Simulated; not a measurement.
# SnAs, r2SCAN: a self-consistent calculation at fixed positions

Program: an electronic-structure code (development build), plane waves with its own PAW datasets. The cell is a known structure type with other elements put in, then strained and with its atoms displaced. It was generated, and needn't be a real material.

## Input

Lengths are in Å, energies in eV and positions fractional. Keys for the starting density, mixing and convergence are left out.

```yaml
crystal:
  lattice:
    - [-0.089127, 2.951495, 3.093753]
    - [2.963837, 0.039338, 2.965288]
    - [3.033566, 2.892759, -0.030391]
  atoms:
    - { symbol: Sn, position: [0.986042, 0.980009, 0.993065] }
    - { symbol: As, position: [0.244858, 0.223932, 0.24024] }
kpoints:
  mp_grid: { grid: [5, 5, 5], shift: [0.5, 0.5, 0.5] }
magnetization:
  spin_polarized: false
scf:
  occupations: { method: fermi_dirac }
  lower_state_search: "off"
hamiltonian:
  pseudopotentials: { kind: paw }
  xc: r2scan
basis:
  ecutwfc: 500
```

## Result

- Free energy: -10902.6064 eV per cell, -5451.3032 eV per atom (its zero depends on the PAW datasets)
- Energy extrapolated to zero smearing: -10902.5830 eV per cell
- Valence electrons: 29
- k-points at the start of the run: 63
- Spin: not polarised

Electrons near each atom are the smooth valence density's integral over a sphere (radii in Å: Sn 1.40, As 1.40). The spheres may overlap, only waves up to 11 Å⁻¹ are summed, and the values aren't ionic charges.

| Atom | Electrons |
|---|---|
| Sn 1 | 12.38 |
| As 2 | 14.26 |

Long-wave Fourier components of the smooth valence density, as its integral over the cell times exp(-iG·r), in electrons:

| h k l | d, Å | Re | Im |
|---|---|---|---|
| 1 0 0 | 3.562 | 9.58 | -10.3 |
| 0 0 1 | 3.468 | 9.76 | -10.6 |
| 1 1 1 | 3.429 | 5.96 | 12.9 |
| 0 1 0 | 3.368 | 10.6 | -9.58 |
| 1 1 0 | 3.040 | -1.92 | -0.23 |
| 0 1 1 | 3.040 | -1.79 | -0.89 |
| 1 0 1 | 2.901 | -1.96 | 0.13 |
| 1 0 -1 | 2.208 | 13.9 | 0.04 |
| 2 1 1 | 2.134 | 12.7 | 4.10 |
| 1 -1 0 | 2.104 | 13.1 | -1.20 |
| 1 2 1 | 2.096 | 12.0 | 5.12 |
| 1 1 2 | 2.093 | 12.4 | 3.98 |
| 0 1 -1 | 2.065 | 12.8 | 1.20 |
| 2 1 0 | 1.870 | 3.03 | 7.85 |

This state isn't known to be the ground state.
